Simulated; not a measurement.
# PdH3Eu, a composed functional: a self-consistent calculation at fixed positions

Program: an electronic-structure code (development build), plane waves with its own PAW datasets. The cell is strained, with displaced atoms. It was generated, and needn't be a real material.

## Input

Lengths are in Å, energies in eV and positions fractional. Keys for the starting density, mixing and convergence are left out.

```yaml
crystal:
  lattice:
    - [3.829235, -0.008917, -0.004413]
    - [-0.008917, 3.853524, 0.007328]
    - [-0.004413, 0.007328, 3.836133]
  atoms:
    - { symbol: Pd, position: [0.005993, 0.006301, 0.986754] }
    - { symbol: H, position: [0.500692, 0.995771, 0.018757] }
    - { symbol: H, position: [0.999609, 0.512405, 0.988312] }
    - { symbol: H, position: [0.024577, 0.973676, 0.511999] }
    - { symbol: Eu, position: [0.519884, 0.489541, 0.480389] }
kpoints:
  mp_grid: { grid: [5, 5, 5], shift: [0.0, 0.5, 0.5] }
magnetization:
  spin_polarized: false
scf:
  occupations: { method: gaussian, width: 0.0195 }
  lower_state_search: standard
hamiltonian:
  pseudopotentials: { kind: paw }
  xc: { exchange: r2scan, correlation: pbe }
basis:
  ecutwfc: 500
```

## Result

- Free energy: -15807.8842 eV per cell, -3161.5768 eV per atom (its zero depends on the PAW datasets)
- Energy extrapolated to zero smearing: -15807.8822 eV per cell
- Valence electrons: 38
- k-points at the start of the run: 63
- Spin: not polarised

Electrons near each atom are the smooth valence density's integral over a sphere (radii in Å: Pd 1.40, H 0.66, Eu 1.40). The spheres may overlap, only waves up to 11 Å⁻¹ are summed, and the values aren't ionic charges.

| Atom | Electrons |
|---|---|
| Pd 1 | 17.49 |
| H 2 | 0.65 |
| H 3 | 0.64 |
| H 4 | 0.65 |
| Eu 5 | 14.67 |

Long-wave Fourier components of the smooth valence density, as its integral over the cell times exp(-iG·r), in electrons:

| h k l | d, Å | Re | Im |
|---|---|---|---|
| 0 1 0 | 3.853 | 2.98 | -1.10 |
| 0 0 1 | 3.836 | 3.00 | -0.27 |
| 1 0 0 | 3.829 | 3.02 | 0.82 |
| 0 1 1 | 2.724 | 18.8 | 2.01 |
| 1 -1 0 | 2.723 | 18.7 | -1.88 |
| 0 1 -1 | 2.713 | 18.8 | -1.79 |
| 1 0 -1 | 2.713 | 18.5 | -3.52 |
| 1 1 0 | 2.710 | 18.8 | -1.31 |
| 1 0 1 | 2.707 | 18.8 | 0.76 |
| 1 -1 -1 | 2.225 | 0.34 | 1.53 |
| 1 -1 1 | 2.216 | 0.05 | 1.40 |
| 1 1 1 | 2.215 | 0.03 | -0.30 |
| 1 1 -1 | 2.212 | 0.03 | -0.15 |
| 0 2 0 | 1.927 | 13.6 | 0.26 |

This state isn't known to be the ground state.
